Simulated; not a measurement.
# Rb2F6V2, r2SCAN +U: a self-consistent calculation at fixed positions

Program: an electronic-structure code (development build), plane waves with its own PAW datasets. The cell matches entry 4344528 of the Crystallography Open Database, at 1.023 times its volume per atom.

## Input

Lengths are in Å, energies in eV and positions fractional. Keys for the starting density, mixing and convergence are left out.

```yaml
crystal:
  lattice:
    - [4.21427436, 4.21427436, 0.0]
    - [4.21427436, -4.21427436, 0.0]
    - [0.0, 0.0, 4.21427436]
  atoms:
    - { symbol: Rb, position: [0.0, 0.0, 0.0] }
    - { symbol: Rb, position: [0.5, 0.5, 0.0] }
    - { symbol: F, position: [0.0, 0.5, 0.0] }
    - { symbol: F, position: [0.5, 0.0, 0.0] }
    - { symbol: F, position: [0.25, 0.75, 0.5] }
    - { symbol: F, position: [0.75, 0.25, 0.5] }
    - { symbol: F, position: [0.25, 0.25, 0.5] }
    - { symbol: F, position: [0.75, 0.75, 0.5] }
    - { symbol: V, position: [0.0, 0.5, 0.5], spin: 2.0 }
    - { symbol: V, position: [0.5, 0.0, 0.5], spin: 2.0 }
kpoints:
  mp_grid: { grid: [3, 3, 4], shift: [0.5, 0.5, 0.5] }
magnetization:
  spin_polarized: true
scf:
  occupations: { method: fermi_dirac }
hamiltonian:
  pseudopotentials: { kind: paw }
  xc: r2scan
  hubbard:
    projectors: all-electron-ortho-atomic
    sites: [{ species: V, l: d, u: 2.24, j: 0.74 }]
total_charge: -2
basis:
  ecutwfc: 500
```

## Result

- Free energy: -17238.7136 eV per cell, -1723.8714 eV per atom (its zero depends on the PAW datasets)
- Energy extrapolated to zero smearing: -17238.6675 eV per cell
- Valence electrons: 88
- k-points at the start of the run: 6
- Spin: collinear
- Total spin moment of the cell: about 7.5 μB

Electrons near each atom are the smooth valence density's integral over a sphere (radii in Å: Rb 1.40, F 0.96, V 1.40). The spheres may overlap, only waves up to 11 Å⁻¹ are summed, and the values aren't ionic charges. The spin moments are the program's own, from other spheres that don't overlap.

| Atom | Electrons | Spin moment, μB |
|---|---|---|
| Rb 1 | 7.55 | 0.04 |
| Rb 2 | 7.55 | 0.04 |
| F 3 | 6.79 | 0.05 |
| F 4 | 6.79 | 0.05 |
| F 5 | 6.79 | 0.05 |
| F 6 | 6.79 | 0.05 |
| F 7 | 6.79 | 0.05 |
| F 8 | 6.79 | 0.05 |
| V 9 | 12.48 | 2.58 |
| V 10 | 12.48 | 2.58 |

Long-wave Fourier components of the smooth valence density, as its integral over the cell times exp(-iG·r), in electrons:

| h k l | d, Å | Re | Im |
|---|---|---|---|
| 0 0 1 | 4.214 | -21.3 | 0.00 |
| 1 1 0 | 4.214 | -21.4 | 0.00 |
| 1 -1 0 | 4.214 | -21.4 | 0.00 |
| 0 2 0 | 2.980 | 14.2 | 0.00 |
| 1 1 1 | 2.980 | 14.1 | 0.00 |
| 1 1 -1 | 2.980 | 14.1 | 0.00 |
| 1 -1 1 | 2.980 | 14.1 | 0.00 |
| 1 -1 -1 | 2.980 | 14.1 | 0.00 |
| 2 0 0 | 2.980 | 14.2 | 0.00 |
| 0 2 1 | 2.433 | 20.4 | 0.00 |
| 0 2 -1 | 2.433 | 20.4 | 0.00 |
| 2 0 1 | 2.433 | 20.4 | 0.00 |
| 2 0 -1 | 2.433 | 20.4 | 0.00 |
| 0 0 2 | 2.107 | 42.1 | 0.00 |

This state isn't known to be the ground state.
